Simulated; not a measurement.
# Cr2O2Br2, r2SCAN: a self-consistent calculation at fixed positions

Program: an electronic-structure code (development build), plane waves with its own PAW datasets. The cell is strained, with displaced atoms. It was generated, and needn't be a real material.

## Input

Lengths are in Å, energies in eV and positions fractional. Keys for the starting density, mixing and convergence are left out.

```yaml
crystal:
  lattice:
    - [3.737282, 0.013479, 0.027999]
    - [0.011277, 3.120218, -0.017775]
    - [0.060593, -0.045977, 8.072519]
  atoms:
    - { symbol: Cr, position: [0.215152, 0.219855, 0.116585], spin: 3.0 }
    - { symbol: Cr, position: [0.639817, 0.733552, 0.879754], spin: -3.0 }
    - { symbol: O, position: [0.222087, 0.771576, 0.947152] }
    - { symbol: O, position: [0.722965, 0.191644, 0.045606] }
    - { symbol: Br, position: [0.230052, 0.713127, 0.315869] }
    - { symbol: Br, position: [0.730884, 0.279483, 0.691676] }
kpoints:
  mp_grid: { grid: [5, 6, 3], shift: [0.0, 0.0, 0.0] }
magnetization:
  spin_polarized: true
scf:
  occupations: { method: fermi_dirac }
hamiltonian:
  pseudopotentials: { kind: paw }
  xc: r2scan
basis:
  ecutwfc: 500
```

## Result

- Free energy: -13490.6263 eV per cell, -2248.4377 eV per atom (its zero depends on the PAW datasets)
- Energy extrapolated to zero smearing: -13490.6254 eV per cell
- Valence electrons: 54
- k-points at the start of the run: 46
- Spin: collinear
- Total spin moment of the cell: about 0.0 μB

Electrons near each atom are the smooth valence density's integral over a sphere (radii in Å: Cr 1.40, O 0.95, Br 1.40). The spheres may overlap, only waves up to 11 Å⁻¹ are summed, and the values aren't ionic charges. The spin moments are the program's own, from other spheres that don't overlap.

| Atom | Electrons | Spin moment, μB |
|---|---|---|
| Cr 1 | 14.19 | 2.28 |
| Cr 2 | 14.90 | -1.95 |
| O 3 | 5.92 | -0.04 |
| O 4 | 5.80 | 0.00 |
| Br 5 | 6.41 | 0.01 |
| Br 6 | 6.51 | 0.00 |

Long-wave Fourier components of the smooth valence density, as its integral over the cell times exp(-iG·r), in electrons:

| h k l | d, Å | Re | Im |
|---|---|---|---|
| 0 0 1 | 8.071 | 25.5 | 0.57 |
| 0 0 2 | 4.036 | 3.99 | 0.73 |
| 1 0 0 | 3.737 | -4.42 | -2.11 |
| 1 0 1 | 3.411 | -18.4 | -7.59 |
| 1 0 -1 | 3.372 | 12.2 | 4.71 |
| 0 1 0 | 3.120 | 1.79 | 0.38 |
| 0 1 -1 | 2.921 | 13.0 | 2.00 |
| 0 1 1 | 2.899 | -6.76 | -1.92 |
| 1 0 2 | 2.763 | -7.33 | -6.67 |
| 1 0 -2 | 2.722 | 7.09 | 5.78 |
| 0 0 3 | 2.691 | -1.57 | -0.31 |
| 0 1 -2 | 2.482 | 25.3 | 2.66 |
| 0 1 2 | 2.455 | -20.4 | -3.08 |
| 1 1 0 | 2.404 | -2.48 | -6.30 |

This state isn't known to be the ground state.
